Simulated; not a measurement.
# Li4Cl4O8, PBE: a self-consistent calculation at fixed positions

Program: an electronic-structure code (development build), plane waves with its own PAW datasets. The cell is strained, with displaced atoms. It was generated, and needn't be a real material.

## Input

Lengths are in Å, energies in eV and positions fractional. Keys for the starting density, mixing and convergence are left out.

```yaml
crystal:
  lattice:
    - [4.7865, 0.01156, 0.002609]
    - [0.01156, 4.758851, -0.011025]
    - [0.005689, -0.024041, 10.338238]
  atoms:
    - { symbol: Li, position: [0.278399, 0.711366, 0.240324] }
    - { symbol: Li, position: [0.808319, 0.277091, 0.762872] }
    - { symbol: Li, position: [0.751008, 0.267166, 0.25146] }
    - { symbol: Li, position: [0.248244, 0.776401, 0.757531] }
    - { symbol: Cl, position: [0.750047, 0.787395, 0.071574] }
    - { symbol: Cl, position: [0.734195, 0.753682, 0.572561] }
    - { symbol: Cl, position: [0.258599, 0.236213, 0.402711] }
    - { symbol: Cl, position: [0.232429, 0.253851, 0.932431] }
    - { symbol: O, position: [0.533642, 0.521556, 0.160575] }
    - { symbol: O, position: [0.958999, 0.574278, 0.673896] }
    - { symbol: O, position: [0.940158, 0.931324, 0.162095] }
    - { symbol: O, position: [0.578564, 0.941997, 0.656794] }
    - { symbol: O, position: [0.036483, 0.443812, 0.346201] }
    - { symbol: O, position: [0.450105, 0.44946, 0.84473] }
    - { symbol: O, position: [0.428849, 0.070488, 0.347913] }
    - { symbol: O, position: [0.055284, 0.009386, 0.846241] }
kpoints:
  mp_grid: { grid: [4, 4, 2], shift: [0.0, 0.5, 0.5] }
magnetization:
  spin_polarized: false
scf:
  occupations: { method: fermi_dirac }
  lower_state_search: "off"
hamiltonian:
  pseudopotentials: { kind: paw }
  xc: pbe
basis:
  ecutwfc: 420
```

## Result

- Free energy: -9662.6251 eV per cell, -603.9141 eV per atom (its zero depends on the PAW datasets)
- Energy extrapolated to zero smearing: -9662.5880 eV per cell
- Valence electrons: 88
- k-points at the start of the run: 16
- Spin: not polarised

Electrons near each atom are the smooth valence density's integral over a sphere (radii in Å: Li 1.40, Cl 1.28, O 0.95). The spheres may overlap, only waves up to 11 Å⁻¹ are summed, and the values aren't ionic charges.

| Atom | Electrons |
|---|---|
| Li 1 | 3.76 |
| Li 2 | 3.51 |
| Li 3 | 3.72 |
| Li 4 | 4.12 |
| Cl 5 | 7.12 |
| Cl 6 | 7.45 |
| Cl 7 | 9.03 |
| Cl 8 | 6.76 |
| O 9 | 5.58 |
| O 10 | 5.65 |
| O 11 | 5.91 |
| O 12 | 5.96 |
| O 13 | 5.82 |
| O 14 | 5.63 |
| O 15 | 6.36 |
| O 16 | 5.67 |

Long-wave Fourier components of the smooth valence density, as its integral over the cell times exp(-iG·r), in electrons:

| h k l | d, Å | Re | Im |
|---|---|---|---|
| 0 0 1 | 10.338 | 1.26 | -0.75 |
| 0 0 2 | 5.169 | -15.3 | 2.04 |
| 1 0 0 | 4.787 | 0.85 | -0.15 |
| 0 1 0 | 4.759 | 0.35 | 0.97 |
| 1 0 1 | 4.345 | -0.38 | 1.13 |
| 1 0 -1 | 4.342 | 2.12 | -2.59 |
| 0 1 -1 | 4.330 | 3.69 | -0.55 |
| 0 1 1 | 4.315 | -3.91 | 1.01 |
| 1 0 2 | 3.514 | 22.3 | 1.70 |
| 1 0 -2 | 3.510 | -25.4 | -1.11 |
| 0 1 -2 | 3.509 | -21.5 | 0.14 |
| 0 1 2 | 3.493 | 26.3 | -0.94 |
| 0 0 3 | 3.446 | 0.94 | -1.06 |
| 1 1 0 | 3.383 | -10.1 | 2.49 |

This state isn't known to be the ground state.
